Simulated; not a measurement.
# RbO2Yb, a composed functional: a self-consistent calculation at fixed positions

Program: an electronic-structure code (development build), plane waves with its own PAW datasets. The cell is strained, with displaced atoms. It was generated, and needn't be a real material.

## Input

Lengths are in Å, energies in eV and positions fractional. Keys for the starting density, mixing and convergence are left out.

```yaml
crystal:
  lattice:
    - [1.721802, 2.969618, 0.001678]
    - [-1.710805, 2.963268, 0.014604]
    - [-0.027977, -1.959949, 6.476306]
  atoms:
    - { symbol: Rb, position: [0.990885, 0.969536, 0.988297] }
    - { symbol: O, position: [0.21634, 0.255209, 0.671556] }
    - { symbol: O, position: [0.768671, 0.812225, 0.341258] }
    - { symbol: Yb, position: [0.502042, 0.507123, 0.508639], spin: 1.0 }
kpoints:
  mp_grid: { grid: [6, 6, 3], shift: [0, 0, 0] }
magnetization:
  spin_polarized: true
scf:
  occupations: { method: fermi_dirac, width: 0.0657 }
hamiltonian:
  pseudopotentials: { kind: paw }
  xc: { exchange: pbesol, correlation: pbesol, exx: { coeff: 0.135 } }
basis:
  ecutwfc: 420
```

## Result

- Free energy: -18046.9524 eV per cell, -4511.7381 eV per atom (its zero depends on the PAW datasets)
- Energy extrapolated to zero smearing: -18046.9524 eV per cell
- Valence electrons: 45
- k-points at the start of the run: 56
- Spin: collinear
- Total spin moment of the cell: about 1.0 μB

Electrons near each atom are the smooth valence density's integral over a sphere (radii in Å: Rb 1.40, O 0.95, Yb 1.40). The spheres may overlap, only waves up to 11 Å⁻¹ are summed, and the values aren't ionic charges. The spin moments are the program's own, from other spheres that don't overlap.

| Atom | Electrons | Spin moment, μB |
|---|---|---|
| Rb 1 | 7.52 | 0.00 |
| O 2 | 5.71 | 0.03 |
| O 3 | 5.68 | 0.03 |
| Yb 4 | 22.19 | 0.94 |

Long-wave Fourier components of the smooth valence density, as its integral over the cell times exp(-iG·r), in electrons:

| h k l | d, Å | Re | Im |
|---|---|---|---|
| 0 0 1 | 6.481 | -20.2 | 1.93 |
| 0 0 2 | 3.241 | 16.7 | -0.81 |
| 1 0 0 | 2.940 | -10.5 | 0.50 |
| 0 1 0 | 2.936 | -10.5 | 1.15 |
| 1 1 -1 | 2.930 | -10.4 | 0.56 |
| 1 0 -1 | 2.849 | 11.4 | -0.13 |
| 1 1 0 | 2.842 | 11.3 | 1.41 |
| 0 1 -1 | 2.830 | 11.4 | 2.02 |
| 0 1 1 | 2.543 | 23.6 | -2.14 |
| 1 0 1 | 2.534 | 23.9 | -0.52 |
| 1 1 -2 | 2.526 | 23.7 | 0.56 |
| 1 0 -2 | 2.368 | -5.18 | -0.82 |
| 1 1 1 | 2.365 | -5.48 | 1.26 |
| 0 1 -2 | 2.348 | -5.28 | -1.49 |

This state isn't known to be the ground state.
